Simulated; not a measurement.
# Cu4F10, a composed functional: a self-consistent calculation at fixed positions

Program: an electronic-structure code (development build), plane waves with its own PAW datasets. The cell is a known structure type with other elements put in, at an estimated volume. It was generated, and needn't be a real material.

## Input

Lengths are in Å, energies in eV and positions fractional. Keys for the starting density, mixing and convergence are left out.

```yaml
crystal:
  lattice:
    - [3.90590195, 3.79012537, 0.0]
    - [3.90590195, -3.79012537, 0.0]
    - [-3.60650373, 0.0, -6.21563767]
  atoms:
    - { symbol: Cu, position: [0.0, 0.0, 0.0] }
    - { symbol: Cu, position: [0.5, 0.5, 0.5] }
    - { symbol: Cu, position: [0.5, 0.5, 0.0] }
    - { symbol: Cu, position: [0.0, 0.0, 0.5] }
    - { symbol: F, position: [0.803, 0.697, 0.75] }
    - { symbol: F, position: [0.197, 0.303, 0.25] }
    - { symbol: F, position: [0.0981, 0.1435, 0.8241] }
    - { symbol: F, position: [0.3565, 0.4019, 0.6759] }
    - { symbol: F, position: [0.9019, 0.8565, 0.1759] }
    - { symbol: F, position: [0.6435, 0.5981, 0.3241] }
    - { symbol: F, position: [0.3022, 0.8114, 0.0333] }
    - { symbol: F, position: [0.6886, 0.1978, 0.4667] }
    - { symbol: F, position: [0.6978, 0.1886, 0.9667] }
    - { symbol: F, position: [0.3114, 0.8022, 0.5333] }
kpoints:
  mp_grid: { grid: [4, 4, 3], shift: [0.0, 0.0, 0.0] }
magnetization:
  spin_polarized: false
scf:
  occupations: { method: fermi_dirac, width: 0.1326 }
  lower_state_search: "off"
hamiltonian:
  pseudopotentials: { kind: paw }
  xc: { exchange: slater, correlation: pbe }
basis:
  ecutwfc: 420
```

## Result

- Free energy: -33928.8890 eV per cell, -2423.4921 eV per atom (its zero depends on the PAW datasets)
- Energy extrapolated to zero smearing: -33928.6190 eV per cell
- Valence electrons: 146
- k-points at the start of the run: 17
- Spin: not polarised

Electrons near each atom are the smooth valence density's integral over a sphere (radii in Å: Cu 1.40, F 0.96). The spheres may overlap, only waves up to 11 Å⁻¹ are summed, and the values aren't ionic charges.

| Atom | Electrons |
|---|---|
| Cu 1 | 19.41 |
| Cu 2 | 19.41 |
| Cu 3 | 18.38 |
| Cu 4 | 18.38 |
| F 5 | 6.61 |
| F 6 | 6.61 |
| F 7 | 6.59 |
| F 8 | 6.59 |
| F 9 | 6.59 |
| F 10 | 6.59 |
| F 11 | 6.60 |
| F 12 | 6.60 |
| F 13 | 6.60 |
| F 14 | 6.60 |

Long-wave Fourier components of the smooth valence density, as its integral over the cell times exp(-iG·r), in electrons:

| h k l | d, Å | Re | Im |
|---|---|---|---|
| 0 1 0 | 5.044 | 2.31 | 0.00 |
| 1 0 0 | 5.044 | -2.31 | 0.00 |
| 0 1 -1 | 4.921 | 5.45 | 0.00 |
| 1 0 -1 | 4.921 | 5.45 | 0.00 |
| 1 -1 0 | 3.790 | 70.4 | 0.00 |
| 1 1 0 | 3.378 | 66.9 | 0.00 |
| 0 1 1 | 3.350 | 10.8 | 0.00 |
| 1 0 1 | 3.350 | 10.8 | 0.00 |
| 0 1 -2 | 3.244 | 1.75 | 0.00 |
| 1 0 -2 | 3.244 | -1.75 | 0.00 |
| 1 -1 1 | 3.236 | 1.04 | 0.00 |
| 1 -1 -1 | 3.236 | -1.04 | 0.00 |
| 1 1 -2 | 3.235 | 72.9 | 0.00 |
| 0 0 2 | 3.108 | 53.9 | 0.00 |

This state isn't known to be the ground state.
